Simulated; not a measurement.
# F6PtPr2H6, r2SCAN: a self-consistent calculation at fixed positions

Program: an electronic-structure code (development build), plane waves with its own PAW datasets. The cell is a known structure type with other elements put in, then strained and with its atoms displaced. It was generated, and needn't be a real material.

## Input

Lengths are in Å, energies in eV and positions fractional. Keys for the starting density, mixing and convergence are left out.

```yaml
crystal:
  lattice:
    - [3.217566, 5.606457, -0.024576]
    - [-3.228245, 5.612623, -0.007796]
    - [-0.013684, -0.015241, 5.255525]
  atoms:
    - { symbol: F, position: [0.303488, 0.720656, 0.264192] }
    - { symbol: F, position: [0.99644, 0.290934, 0.250325] }
    - { symbol: F, position: [0.732466, 0.990962, 0.264727] }
    - { symbol: F, position: [0.711768, 0.281021, 0.747702] }
    - { symbol: F, position: [0.033418, 0.677079, 0.730573] }
    - { symbol: F, position: [0.278169, 0.023455, 0.757236] }
    - { symbol: Pt, position: [0.986918, 0.003647, 0.010646] }
    - { symbol: Pr, position: [0.355748, 0.330263, 0.011338] }
    - { symbol: Pr, position: [0.664553, 0.648496, 0.982675] }
    - { symbol: H, position: [0.341739, 0.794634, 0.410826] }
    - { symbol: H, position: [0.855957, 0.329813, 0.403258] }
    - { symbol: H, position: [0.804699, 0.841969, 0.396816] }
    - { symbol: H, position: [0.660889, 0.197913, 0.615363] }
    - { symbol: H, position: [0.141604, 0.645368, 0.585044] }
    - { symbol: H, position: [0.210494, 0.127146, 0.603415] }
kpoints:
  mp_grid: { grid: [3, 3, 4], shift: [0.5, 0.5, 0.0] }
magnetization:
  spin_polarized: false
scf:
  occupations: { method: fermi_dirac }
  lower_state_search: standard
hamiltonian:
  pseudopotentials: { kind: paw }
  xc: r2scan
basis:
  ecutwfc: 500
```

## Result

- Free energy: -31375.6965 eV per cell, -2091.7131 eV per atom (its zero depends on the PAW datasets)
- Energy extrapolated to zero smearing: -31375.2877 eV per cell
- Valence electrons: 92
- k-points at the start of the run: 19
- Spin: not polarised

Electrons near each atom are the smooth valence density's integral over a sphere (radii in Å: F 0.96, Pt 1.40, Pr 1.40, H 0.66). The spheres may overlap, only waves up to 11 Å⁻¹ are summed, and the values aren't ionic charges.

| Atom | Electrons |
|---|---|
| F 1 | 6.83 |
| F 2 | 6.76 |
| F 3 | 6.79 |
| F 4 | 6.84 |
| F 5 | 6.82 |
| F 6 | 6.82 |
| Pt 7 | 16.99 |
| Pr 8 | 10.43 |
| Pr 9 | 10.42 |
| H 10 | 0.92 |
| H 11 | 0.65 |
| H 12 | 0.75 |
| H 13 | 0.85 |
| H 14 | 0.95 |
| H 15 | 0.92 |

Long-wave Fourier components of the smooth valence density, as its integral over the cell times exp(-iG·r), in electrons:

| h k l | d, Å | Re | Im |
|---|---|---|---|
| 1 1 0 | 5.609 | 15.2 | 0.48 |
| 0 1 0 | 5.594 | 11.4 | -2.04 |
| 1 0 0 | 5.584 | 12.3 | 1.12 |
| 0 0 1 | 5.255 | 28.3 | -0.67 |
| 1 1 -1 | 3.846 | 7.36 | 1.28 |
| 1 0 -1 | 3.841 | 2.48 | 2.48 |
| 0 1 1 | 3.833 | 6.40 | -4.23 |
| 0 1 -1 | 3.827 | 3.66 | 0.08 |
| 1 1 1 | 3.824 | 6.12 | -2.37 |
| 1 0 1 | 3.813 | 5.24 | 0.15 |
| 1 2 0 | 3.237 | 8.83 | 0.60 |
| 2 1 0 | 3.232 | 6.88 | 2.67 |
| 1 -1 0 | 3.223 | 7.59 | 0.89 |
| 2 2 0 | 2.805 | -6.18 | 1.14 |

This state isn't known to be the ground state.
